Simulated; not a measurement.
# B3N6NaSr4, revPBE: a self-consistent calculation at fixed positions

Program: an electronic-structure code (development build), plane waves with its own PAW datasets. The cell is strained, with displaced atoms. It was generated, and needn't be a real material.

## Input

Lengths are in Å, energies in eV and positions fractional. Keys for the starting density, mixing and convergence are left out.

```yaml
crystal:
  lattice:
    - [-3.831461, 3.705097, 3.77929]
    - [3.825912, -3.777522, 3.846166]
    - [3.887233, 3.833293, -3.851715]
  atoms:
    - { symbol: B, position: [0.995374, 0.494555, 0.482711] }
    - { symbol: B, position: [0.497822, 0.002723, 0.479055] }
    - { symbol: B, position: [0.494641, 0.487292, 0.98432] }
    - { symbol: "N", position: [0.004638, 0.319011, 0.30825] }
    - { symbol: "N", position: [0.337742, 0.005054, 0.326121] }
    - { symbol: "N", position: [0.005967, 0.692843, 0.691775] }
    - { symbol: "N", position: [0.662367, 0.998082, 0.676828] }
    - { symbol: "N", position: [0.329049, 0.334537, 0.015164] }
    - { symbol: "N", position: [0.669882, 0.666581, 0.994681] }
    - { symbol: Na, position: [0.987966, 0.993875, 0.997908] }
    - { symbol: Sr, position: [0.509257, 0.508332, 0.510971] }
    - { symbol: Sr, position: [0.490275, 0.997016, 0.998765] }
    - { symbol: Sr, position: [0.004641, 0.013598, 0.509365] }
    - { symbol: Sr, position: [0.991084, 0.489798, 0.998055] }
kpoints:
  mp_grid: { grid: [4, 4, 4], shift: [0.5, 0.5, 0.5] }
magnetization:
  spin_polarized: false
scf:
  occupations: { method: gaussian, width: 0.012 }
  lower_state_search: "off"
hamiltonian:
  pseudopotentials: { kind: paw }
  xc: revpbe
total_charge: 2
basis:
  ecutwfc: 420
```

## Result

- Free energy: -18491.0085 eV per cell, -1320.7863 eV per atom (its zero depends on the PAW datasets)
- Energy extrapolated to zero smearing: -18491.0078 eV per cell
- Valence electrons: 86
- k-points at the start of the run: 32
- Spin: not polarised

Electrons near each atom are the smooth valence density's integral over a sphere (radii in Å: B 1.15, N 1.02, Na 1.40, Sr 1.40). The spheres may overlap, only waves up to 11 Å⁻¹ are summed, and the values aren't ionic charges.

| Atom | Electrons |
|---|---|
| B 1 | 3.64 |
| B 2 | 4.80 |
| B 3 | 4.47 |
| N 4 | 4.95 |
| N 5 | 5.20 |
| N 6 | 4.78 |
| N 7 | 4.90 |
| N 8 | 4.97 |
| N 9 | 5.02 |
| Na 10 | 8.45 |
| Sr 11 | 8.00 |
| Sr 12 | 8.00 |
| Sr 13 | 7.96 |
| Sr 14 | 8.00 |

Long-wave Fourier components of the smooth valence density, as its integral over the cell times exp(-iG·r), in electrons:

| h k l | d, Å | Re | Im |
|---|---|---|---|
| 0 0 1 | 5.430 | 7.65 | 0.63 |
| 1 0 -1 | 5.426 | 7.84 | 0.40 |
| 0 1 0 | 5.419 | 6.84 | -0.51 |
| 0 1 -1 | 5.412 | 6.98 | -0.03 |
| 1 -1 0 | 5.351 | 6.76 | 0.25 |
| 1 0 0 | 5.310 | 5.72 | 0.40 |
| 1 -1 -1 | 3.856 | -0.76 | -1.16 |
| 1 1 -1 | 3.812 | 0.45 | -0.79 |
| 1 -1 1 | 3.768 | 0.75 | 0.91 |
| 1 0 -2 | 3.158 | -5.45 | 0.61 |
| 1 1 -2 | 3.142 | -4.08 | 0.37 |
| 0 1 1 | 3.134 | -7.37 | 0.40 |
| 0 1 -2 | 3.130 | -4.23 | -0.46 |
| 1 -2 0 | 3.124 | -7.13 | -0.38 |

This state isn't known to be the ground state.
